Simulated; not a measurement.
# Na6S8B2, r2SCAN: a self-consistent calculation at fixed positions

Program: an electronic-structure code (development build), plane waves with its own PAW datasets. The cell is a known structure type with other elements put in, at an estimated volume. It was generated, and needn't be a real material.

## Input

Lengths are in Å, energies in eV and positions fractional. Keys for the starting density, mixing and convergence are left out.

```yaml
crystal:
  lattice:
    - [6.890358, 0.0, 0.0]
    - [0.0, 6.890358, 0.0]
    - [0.0, 0.0, 7.009888]
  atoms:
    - { symbol: Na, position: [0.0, 0.5, 0.0601] }
    - { symbol: Na, position: [0.5, 0.0, 0.9399] }
    - { symbol: Na, position: [0.5, 0.0, 0.4399] }
    - { symbol: Na, position: [0.0, 0.5, 0.5601] }
    - { symbol: Na, position: [0.0, 0.0, 0.5] }
    - { symbol: Na, position: [0.5, 0.5, 0.0] }
    - { symbol: S, position: [0.2056, 0.1724, 0.1829] }
    - { symbol: S, position: [0.1724, 0.7944, 0.8171] }
    - { symbol: S, position: [0.7944, 0.8276, 0.1829] }
    - { symbol: S, position: [0.8276, 0.2056, 0.8171] }
    - { symbol: S, position: [0.7056, 0.3276, 0.3171] }
    - { symbol: S, position: [0.6724, 0.7056, 0.6829] }
    - { symbol: S, position: [0.2944, 0.6724, 0.3171] }
    - { symbol: S, position: [0.3276, 0.2944, 0.6829] }
    - { symbol: B, position: [0.0, 0.0, 0.0] }
    - { symbol: B, position: [0.5, 0.5, 0.5] }
kpoints:
  mp_grid: { grid: [3, 3, 3], shift: [0.0, 0.0, 0.0] }
magnetization:
  spin_polarized: false
scf:
  occupations: { method: gaussian, width: 0.0601 }
  lower_state_search: "off"
hamiltonian:
  pseudopotentials: { kind: paw }
  xc: r2scan
basis:
  ecutwfc: 500
```

## Result

- Free energy: -16498.4212 eV per cell, -1031.1513 eV per atom (its zero depends on the PAW datasets)
- Energy extrapolated to zero smearing: -16498.3987 eV per cell
- Valence electrons: 108
- k-points at the start of the run: 6
- Spin: not polarised

Electrons near each atom are the smooth valence density's integral over a sphere (radii in Å: Na 1.40, S 1.32, B 1.15). The spheres may overlap, only waves up to 11 Å⁻¹ are summed, and the values aren't ionic charges.

| Atom | Electrons |
|---|---|
| Na 1 | 8.28 |
| Na 2 | 8.28 |
| Na 3 | 8.28 |
| Na 4 | 8.28 |
| Na 5 | 8.23 |
| Na 6 | 8.23 |
| S 7 | 5.13 |
| S 8 | 5.13 |
| S 9 | 5.13 |
| S 10 | 5.13 |
| S 11 | 5.13 |
| S 12 | 5.13 |
| S 13 | 5.13 |
| S 14 | 5.13 |
| B 15 | 2.22 |
| B 16 | 2.22 |

Long-wave Fourier components of the smooth valence density, as its integral over the cell times exp(-iG·r), in electrons:

| h k l | d, Å | Re | Im |
|---|---|---|---|
| 0 1 1 | 4.914 | -5.91 | 0.00 |
| 0 1 -1 | 4.914 | -5.91 | 0.00 |
| 1 0 1 | 4.914 | -5.91 | 0.00 |
| 1 0 -1 | 4.914 | -5.91 | 0.00 |
| 1 1 0 | 4.872 | -6.81 | 0.00 |
| 1 -1 0 | 4.872 | -6.81 | 0.00 |
| 0 0 2 | 3.505 | 20.0 | 0.00 |
| 0 2 0 | 3.445 | 26.8 | 0.00 |
| 2 0 0 | 3.445 | 26.8 | 0.00 |
| 0 1 2 | 3.124 | 0.00 | 16.9 |
| 0 1 -2 | 3.124 | 0.00 | -16.9 |
| 1 0 2 | 3.124 | 0.00 | -16.9 |
| 1 0 -2 | 3.124 | 0.00 | 16.9 |
| 0 2 1 | 3.092 | 0.00 | -2.86 |

This state isn't known to be the ground state.
